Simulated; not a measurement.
# Ti2N2Br2, HSE06: a self-consistent calculation at fixed positions

Program: an electronic-structure code (development build), plane waves with its own PAW datasets. The cell is strained, with displaced atoms. It was generated, and needn't be a real material.

## Input

Lengths are in Å, energies in eV and positions fractional. Keys for the starting density, mixing and convergence are left out.

```yaml
crystal:
  lattice:
    - [3.899511, 0.020669, 0.007577]
    - [0.017627, 3.330611, -0.015234]
    - [0.016076, -0.0379, 8.397775]
  atoms:
    - { symbol: Ti, position: [0.005787, 0.479032, 0.083771], spin: 1.0 }
    - { symbol: Ti, position: [0.494148, 0.995371, 0.915831], spin: 1.0 }
    - { symbol: "N", position: [0.002586, 0.99945, 0.943967], spin: 0.0 }
    - { symbol: "N", position: [0.505079, 0.502949, 0.050823], spin: 0.0 }
    - { symbol: Br, position: [0.021617, 0.975539, 0.333746], spin: 0.0 }
    - { symbol: Br, position: [0.502185, 0.484437, 0.668189], spin: 0.0 }
kpoints:
  mp_grid: { grid: [3, 3, 1], shift: [0, 0, 0] }
magnetization:
  spin_polarized: true
scf:
  occupations: { method: fermi_dirac }
hamiltonian:
  pseudopotentials: { kind: paw }
  xc: hse06
basis:
  ecutwfc: 420
```

## Result

The hybrid ran on the mesh above. Its free energy and density were then corrected to a 5×5×2 mesh, by adding the change that a PBE run showed between the two meshes.

- Free energy: -11344.5946 eV per cell, -1890.7658 eV per atom (its zero depends on the PAW datasets)
- Valence electrons: 48
- k-points at the start of the run: 5
- Spin: collinear, with every site's spin moment under 0.01 μB

Electrons near each atom are the smooth valence density's integral over a sphere (radii in Å: Ti 1.40, N 1.02, Br 1.40). The spheres may overlap, only waves up to 11 Å⁻¹ are summed, and the values aren't ionic charges.

| Atom | Electrons |
|---|---|
| Ti 1 | 11.50 |
| Ti 2 | 11.57 |
| N 3 | 5.06 |
| N 4 | 5.07 |
| Br 5 | 6.09 |
| Br 6 | 6.10 |

Long-wave Fourier components of the smooth valence density, as the integral over the cell of the density times exp(-iG·r), in electrons:

| h k l | d, Å | Re | Im |
|---|---|---|---|
| 0 0 1 | 8.398 | 21.8 | 0.22 |
| 0 0 2 | 4.199 | 10.7 | 0.30 |
| 1 0 0 | 3.899 | -0.05 | -1.07 |
| 1 0 1 | 3.542 | -0.47 | -12.1 |
| 1 0 -1 | 3.531 | 0.35 | 11.5 |
| 0 1 0 | 3.330 | 0.04 | -0.53 |
| 0 1 -1 | 3.106 | -0.12 | -5.03 |
| 0 1 1 | 3.086 | 0.09 | 3.71 |
| 1 0 2 | 2.863 | 0.39 | -3.48 |
| 1 0 -2 | 2.852 | -0.47 | 3.40 |
| 0 0 3 | 2.799 | 8.52 | 0.09 |
| 0 1 -2 | 2.621 | 1.23 | -18.8 |
| 0 1 2 | 2.598 | -1.36 | 17.9 |
| 1 1 0 | 2.546 | -2.43 | -0.99 |

This state isn't known to be the ground state. A hybrid can settle in a wrong state on a partly filled d or f shell, so these values are doubtful.
